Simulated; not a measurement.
# P2Sr2Ag2, a composed functional: a self-consistent calculation at fixed positions

Program: an electronic-structure code (development build), plane waves with its own PAW datasets. The cell is strained, with displaced atoms. It was generated, and needn't be a real material.

## Input

Lengths are in Å, energies in eV and positions fractional. Keys for the starting density, mixing and convergence are left out.

```yaml
crystal:
  lattice:
    - [4.517672, -0.026888, 0.102905]
    - [-2.282121, 3.818904, -0.018717]
    - [0.192087, 0.070558, 8.270333]
  atoms:
    - { symbol: P, position: [0.334697, 0.658563, 0.254835] }
    - { symbol: P, position: [0.66281, 0.343316, 0.749734] }
    - { symbol: Sr, position: [0.015858, 0.007619, 0.010205] }
    - { symbol: Sr, position: [0.008542, 0.003484, 0.494047] }
    - { symbol: Ag, position: [0.328218, 0.677481, 0.747218] }
    - { symbol: Ag, position: [0.675385, 0.334761, 0.249229] }
kpoints:
  mp_grid: { grid: [5, 5, 2], shift: [0.0, 0.5, 0.5] }
magnetization:
  spin_polarized: false
scf:
  occupations: { method: fermi_dirac }
  lower_state_search: "off"
hamiltonian:
  pseudopotentials: { kind: paw }
  xc: { exchange: { pbe: 0.43, rpbe: 0.57 }, correlation: pbe }
basis:
  ecutwfc: 420
```

## Result

- Free energy: -23805.9384 eV per cell, -3967.6564 eV per atom (its zero depends on the PAW datasets)
- Energy extrapolated to zero smearing: -23805.9371 eV per cell
- Valence electrons: 68
- k-points at the start of the run: 25
- Spin: not polarised

Electrons near each atom are the smooth valence density's integral over a sphere (radii in Å: P 1.39, Sr 1.40, Ag 1.40). The spheres may overlap, only waves up to 11 Å⁻¹ are summed, and the values aren't ionic charges.

| Atom | Electrons |
|---|---|
| P 1 | 4.51 |
| P 2 | 4.47 |
| Sr 3 | 8.03 |
| Sr 4 | 8.03 |
| Ag 5 | 18.16 |
| Ag 6 | 18.18 |

Long-wave Fourier components of the smooth valence density, as the integral over the cell of the density times exp(-iG·r), in electrons:

| h k l | d, Å | Re | Im |
|---|---|---|---|
| 0 0 1 | 8.263 | -0.39 | -0.85 |
| 0 0 2 | 4.131 | -23.8 | -0.84 |
| 1 -1 0 | 3.904 | -7.07 | -0.98 |
| 1 0 0 | 3.861 | -4.62 | -0.80 |
| 0 1 0 | 3.805 | -5.12 | 0.15 |
| 1 -1 1 | 3.573 | -18.6 | -1.57 |
| 1 0 1 | 3.565 | 20.7 | -0.79 |
| 1 -1 -1 | 3.488 | 18.8 | 0.69 |
| 0 1 1 | 3.479 | -20.3 | -0.11 |
| 1 0 -1 | 3.435 | -20.3 | 0.94 |
| 0 1 -1 | 3.433 | 20.4 | -0.85 |
| 1 0 2 | 2.892 | 21.6 | -0.81 |
| 1 -1 2 | 2.882 | 24.0 | 0.06 |
| 0 1 2 | 2.824 | 21.8 | -0.78 |

This state isn't known to be the ground state.
